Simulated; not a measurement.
# OsCaBa2O6, r2SCAN +U: a self-consistent calculation at fixed positions

Program: an electronic-structure code (development build), plane waves with its own PAW datasets. The cell is a known structure type with other elements put in, at an estimated volume. It was generated, and needn't be a real material.

## Input

Lengths are in Å, energies in eV and positions fractional. Keys for the starting density, mixing and convergence are left out.

```yaml
crystal:
  lattice:
    - [0.0, 4.19550144, 4.19550144]
    - [4.19550144, 0.0, 4.19550144]
    - [4.19550144, 4.19550144, 0.0]
  atoms:
    - { symbol: Os, position: [0.0, 0.0, 0.0], spin: 2.0 }
    - { symbol: Ca, position: [0.5, 0.5, 0.5] }
    - { symbol: Ba, position: [0.25, 0.25, 0.25] }
    - { symbol: Ba, position: [0.75, 0.75, 0.75] }
    - { symbol: O, position: [0.771719607, 0.228280393, 0.228280393] }
    - { symbol: O, position: [0.228280393, 0.771719607, 0.771719607] }
    - { symbol: O, position: [0.228280393, 0.771719607, 0.228280393] }
    - { symbol: O, position: [0.771719607, 0.228280393, 0.771719607] }
    - { symbol: O, position: [0.228280393, 0.228280393, 0.771719607] }
    - { symbol: O, position: [0.771719607, 0.771719607, 0.228280393] }
kpoints:
  mp_grid: { grid: [4, 4, 4], shift: [0.0, 0.0, 0.0] }
magnetization:
  spin_polarized: true
scf:
  occupations: { method: fermi_dirac, width: 0.0999 }
hamiltonian:
  pseudopotentials: { kind: paw }
  xc: r2scan
  hubbard:
    projectors: all-electron-ortho-atomic
    sites: [{ species: Os, l: d, u_eff: 1.27 }]
basis:
  ecutwfc: 500
```

## Result

- Free energy: -28568.1676 eV per cell, -2856.8168 eV per atom (its zero depends on the PAW datasets)
- Energy extrapolated to zero smearing: -28568.1050 eV per cell
- Valence electrons: 82
- k-points at the start of the run: 8
- Spin: collinear
- Total spin moment of the cell: about 2.0 μB

Electrons near each atom are the smooth valence density's integral over a sphere (radii in Å: Os 1.40, Ca 1.40, Ba 1.40, O 0.95). The spheres may overlap, only waves up to 11 Å⁻¹ are summed, and the values aren't ionic charges. The spin moments are the program's own, from other spheres that don't overlap.

| Atom | Electrons | Spin moment, μB |
|---|---|---|
| Os 1 | 15.84 | 0.94 |
| Ca 2 | 8.76 | 0.01 |
| Ba 3 | 7.34 | 0.01 |
| Ba 4 | 7.34 | 0.01 |
| O 5 | 5.74 | 0.06 |
| O 6 | 5.74 | 0.06 |
| O 7 | 5.74 | 0.06 |
| O 8 | 5.74 | 0.06 |
| O 9 | 5.74 | 0.06 |
| O 10 | 5.74 | 0.06 |

Eigenvalues of the Hubbard occupation matrices (spin up; spin down):

- Os 1 5d: 0.48 0.48 0.85 0.85 0.85; 0.40 0.40 0.40 0.46 0.46

Long-wave Fourier components of the smooth valence density, as its integral over the cell times exp(-iG·r), in electrons:

| h k l | d, Å | Re | Im |
|---|---|---|---|
| 0 0 1 | 4.845 | 9.10 | 0.00 |
| 0 1 0 | 4.845 | 9.10 | 0.00 |
| 1 0 0 | 4.845 | 9.10 | 0.00 |
| 1 1 1 | 4.845 | 9.10 | 0.00 |
| 0 1 1 | 4.196 | 18.5 | 0.00 |
| 1 0 1 | 4.196 | 18.5 | 0.00 |
| 1 1 0 | 4.196 | 18.5 | 0.00 |
| 0 1 -1 | 2.967 | 12.6 | 0.00 |
| 1 0 -1 | 2.967 | 12.6 | 0.00 |
| 1 1 2 | 2.967 | 12.6 | 0.00 |
| 1 2 1 | 2.967 | 12.6 | 0.00 |
| 1 -1 0 | 2.967 | 12.6 | 0.00 |
| 2 1 1 | 2.967 | 12.6 | 0.00 |
| 0 1 2 | 2.530 | 1.43 | 0.00 |

This state isn't known to be the ground state.
